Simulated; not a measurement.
# YbHg, PBE with spin-orbit coupling: a self-consistent calculation at fixed positions

Program: an electronic-structure code (development build), plane waves with its own PAW datasets. The cell is a crystal's, with a point defect. It was generated, and needn't be a real material.

## Input

Lengths are in Å, energies in eV and positions fractional. Keys for the starting density, mixing and convergence are left out.

```yaml
crystal:
  lattice:
    - [3.737187, 0.009062, 0.000209]
    - [0.009062, 3.720507, -0.003261]
    - [0.000209, -0.003261, 3.809314]
  atoms:
    - { symbol: Yb, position: [0.016131, 0.006695, 0.051504] }
    - { symbol: Hg, position: [0.531412, 0.516771, 0.427176] }
kpoints:
  mp_grid: { grid: [5, 5, 5], shift: [0.0, 0.0, 0.0] }
magnetization:
  noncollinear: true
  spin_orbit: true
scf:
  occupations: { method: fermi_dirac }
hamiltonian:
  pseudopotentials: { kind: paw_fr }
  xc: pbe
basis:
  ecutwfc: 420
```

## Result

- Free energy: -27666.0960 eV per cell, -13833.0480 eV per atom (its zero depends on the PAW datasets)
- Energy extrapolated to zero smearing: -27666.0295 eV per cell
- Valence electrons: 44
- k-points at the start of the run: 63
- Spin: spinor wavefunctions, with every site's spin moment under 0.01 μB

Electrons near each atom are the smooth valence density's integral over a sphere (radii in Å: Yb 1.40, Hg 1.40). The spheres may overlap, only waves up to 11 Å⁻¹ are summed, and the values aren't ionic charges.

| Atom | Electrons |
|---|---|
| Yb 1 | 21.99 |
| Hg 2 | 18.68 |

Long-wave Fourier components of the smooth valence density, as the integral over the cell of the density times exp(-iG·r), in electrons:

| h k l | d, Å | Re | Im |
|---|---|---|---|
| 0 0 1 | 3.809 | 4.27 | -12.5 |
| 1 0 0 | 3.737 | 3.90 | 1.02 |
| 0 1 0 | 3.720 | 3.78 | 0.77 |
| 1 0 1 | 2.668 | 24.6 | -3.40 |
| 1 0 -1 | 2.668 | 23.7 | -3.45 |
| 0 1 -1 | 2.664 | 24.0 | -1.73 |
| 0 1 1 | 2.659 | 24.6 | -1.59 |
| 1 1 0 | 2.643 | 25.5 | -5.45 |
| 1 -1 0 | 2.630 | 26.0 | -1.90 |
| 1 1 -1 | 2.173 | 6.54 | 8.30 |
| 1 1 1 | 2.170 | 3.06 | -7.19 |
| 1 -1 1 | 2.166 | 3.98 | -7.93 |
| 1 -1 -1 | 2.163 | 5.17 | 7.88 |
| 0 0 2 | 1.905 | 13.3 | -1.16 |

This state isn't known to be the ground state.
